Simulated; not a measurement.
# Zn2Si2Sc2, HSE06: a self-consistent calculation at fixed positions

Program: an electronic-structure code (development build), plane waves with its own PAW datasets. The cell is a known structure type with other elements put in, then strained and with its atoms displaced. It was generated, and needn't be a real material.

## Input

Lengths are in Å, energies in eV and positions fractional. Keys for the starting density, mixing and convergence are left out.

```yaml
crystal:
  lattice:
    - [2.027778, 3.537901, 0.117788]
    - [-1.907604, 3.468518, 0.014235]
    - [0.207395, 0.152661, 8.240864]
  atoms:
    - { symbol: Zn, position: [0.27767, 0.334139, 0.261045] }
    - { symbol: Zn, position: [0.686889, 0.652749, 0.757862] }
    - { symbol: Si, position: [0.364207, 0.305904, 0.72737] }
    - { symbol: Si, position: [0.656193, 0.730852, 0.283916] }
    - { symbol: Sc, position: [0.086738, 0.957942, 0.023324] }
    - { symbol: Sc, position: [0.938951, 0.069199, 0.515775] }
kpoints:
  mp_grid: { grid: [3, 3, 1], shift: [0, 0, 0] }
magnetization:
  spin_polarized: false
scf:
  occupations: { method: gaussian, width: 0.0257 }
hamiltonian:
  pseudopotentials: { kind: paw }
  xc: hse06
basis:
  ecutwfc: 420
```

## Result

The hybrid ran on the mesh above. Its free energy and density were then corrected to a 5×5×3 mesh, by adding the change that a PBE run showed between the two meshes.

- Free energy: -12183.4711 eV per cell, -2030.5785 eV per atom (its zero depends on the PAW datasets)
- Valence electrons: 54
- k-points at the start of the run: 5
- Spin: not polarised

Electrons near each atom are the smooth valence density's integral over a sphere (radii in Å: Zn 1.40, Si 1.40, Sc 1.40). The spheres may overlap, only waves up to 11 Å⁻¹ are summed, and the values aren't ionic charges.

| Atom | Electrons |
|---|---|
| Zn 1 | 11.85 |
| Zn 2 | 11.72 |
| Si 3 | 3.56 |
| Si 4 | 3.71 |
| Sc 5 | 9.22 |
| Sc 6 | 9.42 |

Long-wave Fourier components of the smooth valence density, as its integral over the cell times exp(-iG·r), in electrons:

| h k l | d, Å | Re | Im |
|---|---|---|---|
| 0 0 1 | 8.229 | -1.51 | -0.41 |
| 0 0 2 | 4.114 | -8.16 | -1.24 |
| 1 1 0 | 3.500 | -0.18 | -3.76 |
| 1 0 0 | 3.477 | 5.33 | -1.40 |
| 0 1 0 | 3.379 | 2.38 | -1.46 |
| 1 0 1 | 3.277 | -15.8 | -7.35 |
| 1 1 1 | 3.263 | 11.1 | -0.15 |
| 1 1 -1 | 3.180 | -10.6 | -4.33 |
| 0 1 -1 | 3.155 | 12.1 | 6.49 |
| 1 0 -1 | 3.133 | 15.0 | -2.65 |
| 0 1 1 | 3.098 | -11.3 | 3.95 |
| 0 0 3 | 2.743 | 0.99 | -0.92 |
| 1 0 2 | 2.741 | 14.8 | -3.30 |
| 1 1 2 | 2.715 | 21.8 | -4.46 |

This state isn't known to be the ground state.
